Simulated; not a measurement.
# Ca2H2Br2, HSE06: a self-consistent calculation at fixed positions

Program: an electronic-structure code (development build), plane waves with its own PAW datasets. The cell is strained, with displaced atoms. It was generated, and needn't be a real material.

## Input

Lengths are in Å, energies in eV and positions fractional. Keys for the starting density, mixing and convergence are left out.

```yaml
crystal:
  lattice:
    - [3.895077, 0.001707, -0.012563]
    - [0.001707, 3.973473, 0.062616]
    - [-0.025762, 0.128398, 7.840796]
  atoms:
    - { symbol: Ca, position: [0.025147, 0.52543, 0.096819] }
    - { symbol: Ca, position: [0.481804, 0.000312, 0.893581] }
    - { symbol: H, position: [0.961325, 0.077876, 0.996901] }
    - { symbol: H, position: [0.486578, 0.534367, 0.991865] }
    - { symbol: Br, position: [0.9856, 0.431919, 0.684708] }
    - { symbol: Br, position: [0.503537, 0.994919, 0.372082] }
kpoints:
  mp_grid: { grid: [3, 3, 2], shift: [0, 0, 0] }
magnetization:
  spin_polarized: false
scf:
  occupations: { method: fermi_dirac }
hamiltonian:
  pseudopotentials: { kind: paw }
  xc: hse06
basis:
  ecutwfc: 420
```

## Result

The hybrid ran on the mesh above. Its free energy and density were then corrected to a 5×5×3 mesh, by adding the change that a PBE run showed between the two meshes.

- Free energy: -9243.4037 eV per cell, -1540.5673 eV per atom (its zero depends on the PAW datasets)
- Valence electrons: 36
- k-points at the start of the run: 10
- Spin: not polarised

Electrons near each atom are the smooth valence density's integral over a sphere (radii in Å: Ca 1.40, H 0.66, Br 1.40). The spheres may overlap, only waves up to 11 Å⁻¹ are summed, and the values aren't ionic charges.

| Atom | Electrons |
|---|---|
| Ca 1 | 8.49 |
| Ca 2 | 8.52 |
| H 3 | 0.74 |
| H 4 | 0.75 |
| Br 5 | 6.08 |
| Br 6 | 6.03 |

Long-wave Fourier components of the smooth valence density, as its integral over the cell times exp(-iG·r), in electrons:

| h k l | d, Å | Re | Im |
|---|---|---|---|
| 0 0 1 | 7.838 | 9.29 | 1.69 |
| 0 1 0 | 3.972 | 0.40 | -0.84 |
| 0 0 2 | 3.919 | 2.70 | 1.65 |
| 1 0 0 | 3.895 | -0.09 | -1.21 |
| 0 1 1 | 3.590 | 0.66 | 2.58 |
| 0 1 -1 | 3.498 | -3.59 | -0.45 |
| 1 0 -1 | 3.497 | 1.64 | -0.12 |
| 1 0 1 | 3.479 | 0.92 | -2.71 |
| 0 1 2 | 2.836 | 0.80 | 15.2 |
| 1 1 0 | 2.782 | -13.1 | -0.46 |
| 1 -1 0 | 2.780 | -13.7 | 1.07 |
| 1 0 -2 | 2.772 | -0.90 | 13.7 |
| 1 0 2 | 2.754 | -1.03 | -14.5 |
| 0 1 -2 | 2.746 | 0.67 | -12.9 |

This state isn't known to be the ground state.
